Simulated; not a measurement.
# O4Yb2H2, RPBE with spin-orbit coupling: a self-consistent calculation at fixed positions

Program: an electronic-structure code (development build), plane waves with its own PAW datasets. The cell is strained, with displaced atoms. It was generated, and needn't be a real material.

## Input

Lengths are in Å, energies in eV and positions fractional. Keys for the starting density, mixing and convergence are left out.

```yaml
crystal:
  lattice:
    - [5.824298, -0.021965, -0.025781]
    - [-0.013396, 3.560069, 0.006854]
    - [-1.418012, 0.012996, 4.006166]
  atoms:
    - { symbol: O, position: [0.567188, 0.772143, 0.730779] }
    - { symbol: O, position: [0.44473, 0.215604, 0.254146] }
    - { symbol: Yb, position: [0.205435, 0.76666, 0.335741] }
    - { symbol: Yb, position: [0.813218, 0.231117, 0.657903] }
    - { symbol: O, position: [0.059923, 0.748121, 0.777774] }
    - { symbol: O, position: [0.957476, 0.214078, 0.203279] }
    - { symbol: H, position: [0.565009, 0.763012, 0.996179] }
    - { symbol: H, position: [0.415696, 0.235299, 0.005349] }
kpoints:
  mp_grid: { grid: [4, 5, 5], shift: [0.0, 0.0, 0.0] }
magnetization:
  noncollinear: true
  spin_orbit: true
scf:
  occupations: { method: fermi_dirac }
hamiltonian:
  pseudopotentials: { kind: paw_fr }
  xc: rpbe
basis:
  ecutwfc: 420
```

## Result

- Free energy: -29961.9513 eV per cell, -3745.2439 eV per atom (its zero depends on the PAW datasets)
- Energy extrapolated to zero smearing: -29961.7192 eV per cell
- Valence electrons: 74
- k-points at the start of the run: 51
- Spin: spinor wavefunctions, with every site's spin moment under 0.01 μB

Electrons near each atom are the smooth valence density's integral over a sphere (radii in Å: O 0.95, Yb 1.40, H 0.66). The spheres may overlap, only waves up to 11 Å⁻¹ are summed, and the values aren't ionic charges.

| Atom | Electrons |
|---|---|
| O 1 | 5.78 |
| O 2 | 5.88 |
| Yb 3 | 22.27 |
| Yb 4 | 22.20 |
| O 5 | 5.74 |
| O 6 | 5.75 |
| H 7 | 0.73 |
| H 8 | 0.95 |

Long-wave Fourier components of the smooth valence density, as the integral over the cell of the density times exp(-iG·r), in electrons:

| h k l | d, Å | Re | Im |
|---|---|---|---|
| 1 0 0 | 5.482 | 12.8 | -1.09 |
| 0 0 1 | 4.000 | -16.9 | -0.31 |
| 1 0 -1 | 3.923 | 25.8 | -2.17 |
| 0 1 0 | 3.560 | 6.92 | 0.22 |
| 1 -1 0 | 2.994 | -29.1 | 2.14 |
| 1 1 0 | 2.978 | 30.2 | -1.41 |
| 1 0 1 | 2.811 | -29.6 | 1.15 |
| 2 0 0 | 2.741 | -10.4 | 1.69 |
| 2 0 -1 | 2.732 | 19.6 | -2.57 |
| 0 1 1 | 2.664 | 7.62 | -1.49 |
| 0 1 -1 | 2.654 | -10.6 | 0.78 |
| 1 -1 -1 | 2.647 | 25.7 | -1.22 |
| 1 1 -1 | 2.626 | -20.3 | 1.83 |
| 1 -1 1 | 2.206 | 2.46 | -0.67 |

A later search on this cell and these settings reached a state 6.8 meV per atom lower, so the state above isn't the ground state.
